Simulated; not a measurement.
# Sn4O4, PBEsol: a self-consistent calculation at fixed positions

Program: an electronic-structure code (development build), plane waves with its own PAW datasets. The cell is strained, with displaced atoms. It was generated, and needn't be a real material.

## Input

Lengths are in Å, energies in eV and positions fractional. Keys for the starting density, mixing and convergence are left out.

```yaml
crystal:
  lattice:
    - [2.423514, 2.792463, 0.015176]
    - [2.456452, -2.821255, 0.00627]
    - [-0.047696, -0.017314, -10.872253]
  atoms:
    - { symbol: Sn, position: [0.019661, 0.016, 0.9803], spin: 0.125 }
    - { symbol: Sn, position: [0.040263, 0.95791, 0.494129], spin: 0.125 }
    - { symbol: Sn, position: [0.502146, 0.531558, 0.740535], spin: 0.125 }
    - { symbol: Sn, position: [0.568288, 0.450853, 0.234158], spin: 0.125 }
    - { symbol: O, position: [0.434359, 0.965474, 0.643006], spin: 0.125 }
    - { symbol: O, position: [0.627721, 0.099257, 0.121329], spin: 0.125 }
    - { symbol: O, position: [0.055623, 0.527549, 0.635303], spin: 0.125 }
    - { symbol: O, position: [0.911138, 0.445238, 0.123445], spin: 0.125 }
kpoints:
  mp_grid: { grid: [5, 5, 2], shift: [0.0, 0.0, 0.0] }
magnetization:
  spin_polarized: true
scf:
  occupations: { method: fermi_dirac, width: 0.0557 }
hamiltonian:
  pseudopotentials: { kind: paw }
  xc: pbesol
basis:
  ecutwfc: 420
total_charge: 1.0
```

## Result

- Free energy: -26042.2806 eV per cell, -3255.2851 eV per atom (its zero depends on the PAW datasets)
- Energy extrapolated to zero smearing: -26042.2679 eV per cell
- Valence electrons: 79
- k-points at the start of the run: 26
- Spin: collinear, with every site's spin moment under 0.01 μB

Electrons near each atom are the smooth valence density's integral over a sphere (radii in Å: Sn 1.40, O 0.95). The spheres may overlap, only waves up to 11 Å⁻¹ are summed, and the values aren't ionic charges.

| Atom | Electrons |
|---|---|
| Sn 1 | 12.00 |
| Sn 2 | 11.99 |
| Sn 3 | 12.38 |
| Sn 4 | 13.08 |
| O 5 | 5.64 |
| O 6 | 5.78 |
| O 7 | 5.62 |
| O 8 | 5.82 |

Long-wave Fourier components of the smooth valence density, as its integral over the cell times exp(-iG·r), in electrons:

| h k l | d, Å | Re | Im |
|---|---|---|---|
| 0 0 1 | 10.872 | 1.28 | 2.11 |
| 0 0 2 | 5.436 | -1.78 | -21.6 |
| 0 1 0 | 3.704 | -0.49 | -2.04 |
| 1 0 0 | 3.661 | 1.25 | 2.90 |
| 0 0 3 | 3.624 | 0.44 | -0.18 |
| 0 1 -1 | 3.511 | 8.34 | -9.04 |
| 0 1 1 | 3.502 | -9.07 | -6.79 |
| 1 0 -1 | 3.479 | -10.4 | 8.64 |
| 1 0 1 | 3.461 | 10.5 | 7.35 |
| 0 1 -2 | 3.068 | 34.0 | -3.98 |
| 0 1 2 | 3.055 | 28.6 | 7.38 |
| 1 0 -2 | 3.049 | 28.4 | -9.75 |
| 1 0 2 | 3.025 | 34.7 | -1.60 |
| 1 -1 0 | 2.807 | 11.0 | -7.94 |

This state isn't known to be the ground state.
